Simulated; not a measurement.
# Cd2Sb2Re, a composed functional: a self-consistent calculation at fixed positions

Program: an electronic-structure code (development build), plane waves with its own PAW datasets. The cell is a crystal's, with a point defect. It was generated, and needn't be a real material.

## Input

Lengths are in Å, energies in eV and positions fractional. Keys for the starting density, mixing and convergence are left out.

```yaml
crystal:
  lattice:
    - [2.271722, 3.966456, -0.013758]
    - [-2.27143, 3.966287, -0.004383]
    - [-0.015319, -0.017116, 7.498559]
  atoms:
    - { symbol: Cd, position: [0.383751, 0.303207, 0.607957] }
    - { symbol: Cd, position: [0.687023, 0.671717, 0.374661] }
    - { symbol: Sb, position: [0.32276, 0.360924, 0.211254] }
    - { symbol: Sb, position: [0.679528, 0.672401, 0.778631] }
    - { symbol: Re, position: [0.028052, 0.933861, 0.987489] }
kpoints:
  mp_grid: { grid: [3, 3, 1], shift: [0, 0, 0] }
magnetization:
  spin_polarized: false
scf:
  occupations: { method: cold, width: 0.0371 }
hamiltonian:
  pseudopotentials: { kind: paw }
  xc:
    exchange: pbe
    correlation: pbe
    exx: { coeff: 0.177, omega: 0.174 }
basis:
  ecutwfc: 420
```

## Result

The hybrid ran on the mesh above. Its free energy and density were then corrected to a 5×5×3 mesh, by adding the change that a PBE run showed between the two meshes.

- Free energy: -40353.2514 eV per cell, -8070.6503 eV per atom (its zero depends on the PAW datasets)
- Valence electrons: 85
- k-points at the start of the run: 5
- Spin: not polarised

Electrons near each atom are the smooth valence density's integral over a sphere (radii in Å: Cd 1.40, Sb 1.40, Re 1.40). The spheres may overlap, only waves up to 11 Å⁻¹ are summed, and the values aren't ionic charges.

| Atom | Electrons |
|---|---|
| Cd 1 | 18.70 |
| Cd 2 | 18.71 |
| Sb 3 | 13.08 |
| Sb 4 | 13.07 |
| Re 5 | 13.18 |

Long-wave Fourier components of the smooth valence density, as its integral over the cell times exp(-iG·r), in electrons:

| h k l | d, Å | Re | Im |
|---|---|---|---|
| 0 0 1 | 7.498 | -8.30 | -0.26 |
| 1 1 0 | 3.966 | -16.6 | 6.02 |
| 1 0 0 | 3.942 | -16.8 | 2.21 |
| 0 1 0 | 3.942 | -14.9 | 4.54 |
| 0 0 2 | 3.749 | -5.82 | 0.74 |
| 1 1 -1 | 3.513 | 18.3 | -1.25 |
| 1 1 1 | 3.499 | 18.0 | 2.32 |
| 1 0 -1 | 3.498 | 21.6 | -2.10 |
| 0 1 1 | 3.491 | 16.4 | 9.53 |
| 0 1 -1 | 3.487 | 13.3 | 1.07 |
| 1 0 1 | 3.481 | 18.4 | -6.23 |
| 1 1 -2 | 2.731 | -13.0 | 6.04 |
| 1 0 -2 | 2.725 | 37.0 | -9.40 |
| 0 1 2 | 2.719 | -14.6 | -0.56 |

This state isn't known to be the ground state.
